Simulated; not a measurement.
# Co4Sc2Sn2Al2Mg6, PBE: a self-consistent calculation at fixed positions

Program: an electronic-structure code (development build), plane waves with its own PAW datasets. The cell is a stack of two films. It was generated, and needn't be a real material.

## Input

Lengths are in Å, energies in eV and positions fractional. Keys for the starting density, mixing and convergence are left out.

```yaml
crystal:
  lattice:
    - [4.583686, -0.039197, -0.018811]
    - [-0.039197, 4.608241, 0.054359]
    - [-0.066998, 0.193606, 15.708374]
  atoms:
    - { symbol: Co, position: [0.867148, 0.141174, 0.142322] }
    - { symbol: Co, position: [0.38711, 0.651514, 0.343334] }
    - { symbol: Co, position: [0.403738, 0.652139, 0.143544] }
    - { symbol: Co, position: [0.881697, 0.136272, 0.35143] }
    - { symbol: Sc, position: [0.903025, 0.66114, 0.045266] }
    - { symbol: Sc, position: [0.399408, 0.149764, 0.239328] }
    - { symbol: Sn, position: [0.37389, 0.154733, 0.049709] }
    - { symbol: Sn, position: [0.870141, 0.654621, 0.24809] }
    - { symbol: Al, position: [0.693673, 0.866431, 0.494165] }
    - { symbol: Al, position: [0.180266, 0.383735, 0.770258] }
    - { symbol: Mg, position: [0.190733, 0.387775, 0.495765] }
    - { symbol: Mg, position: [0.697452, 0.848552, 0.769756] }
    - { symbol: Mg, position: [0.188037, 0.88073, 0.630151] }
    - { symbol: Mg, position: [0.682795, 0.378711, 0.913435] }
    - { symbol: Mg, position: [0.686032, 0.368295, 0.627736] }
    - { symbol: Mg, position: [0.169727, 0.876338, 0.908425] }
kpoints:
  mp_grid: { grid: [4, 4, 2], shift: [0.0, 0.5, 0.5] }
magnetization:
  spin_polarized: false
scf:
  occupations: { method: fermi_dirac }
  lower_state_search: "off"
hamiltonian:
  pseudopotentials: { kind: paw }
  xc: pbe
basis:
  ecutwfc: 420
```

## Result

- Free energy: -49440.4121 eV per cell, -3090.0258 eV per atom (its zero depends on the PAW datasets)
- Energy extrapolated to zero smearing: -49440.1692 eV per cell
- Valence electrons: 184
- k-points at the start of the run: 16
- Spin: not polarised

Electrons near each atom are the smooth valence density's integral over a sphere (radii in Å: Co 1.39, Sc 1.40, Sn 1.40, Al 1.40, Mg 1.40). The spheres may overlap, only waves up to 11 Å⁻¹ are summed, and the values aren't ionic charges.

| Atom | Electrons |
|---|---|
| Co 1 | 16.55 |
| Co 2 | 16.27 |
| Co 3 | 16.55 |
| Co 4 | 16.22 |
| Sc 5 | 9.64 |
| Sc 6 | 9.62 |
| Sn 7 | 12.44 |
| Sn 8 | 12.32 |
| Al 9 | 1.78 |
| Al 10 | 1.81 |
| Mg 11 | 8.82 |
| Mg 12 | 8.84 |
| Mg 13 | 8.87 |
| Mg 14 | 8.97 |
| Mg 15 | 8.86 |
| Mg 16 | 9.00 |

Long-wave Fourier components of the smooth valence density, as its integral over the cell times exp(-iG·r), in electrons:

| h k l | d, Å | Re | Im |
|---|---|---|---|
| 0 0 1 | 15.705 | 17.8 | -48.5 |
| 0 0 2 | 7.852 | -14.6 | -13.9 |
| 0 0 3 | 5.235 | 9.34 | 0.76 |
| 0 1 0 | 4.607 | 1.19 | 2.95 |
| 1 0 0 | 4.583 | -1.70 | 3.35 |
| 0 1 1 | 4.449 | 3.88 | 7.24 |
| 1 0 -1 | 4.409 | -2.16 | 5.08 |
| 0 1 -1 | 4.392 | 9.45 | 0.04 |
| 1 0 1 | 4.390 | -7.37 | 6.02 |
| 0 1 2 | 4.016 | -10.4 | -15.9 |
| 1 0 -2 | 3.972 | 7.00 | -20.0 |
| 1 0 2 | 3.944 | 3.43 | -12.4 |
| 0 1 -2 | 3.932 | -3.13 | -14.3 |
| 0 0 4 | 3.926 | -32.1 | -8.93 |

This state isn't known to be the ground state.
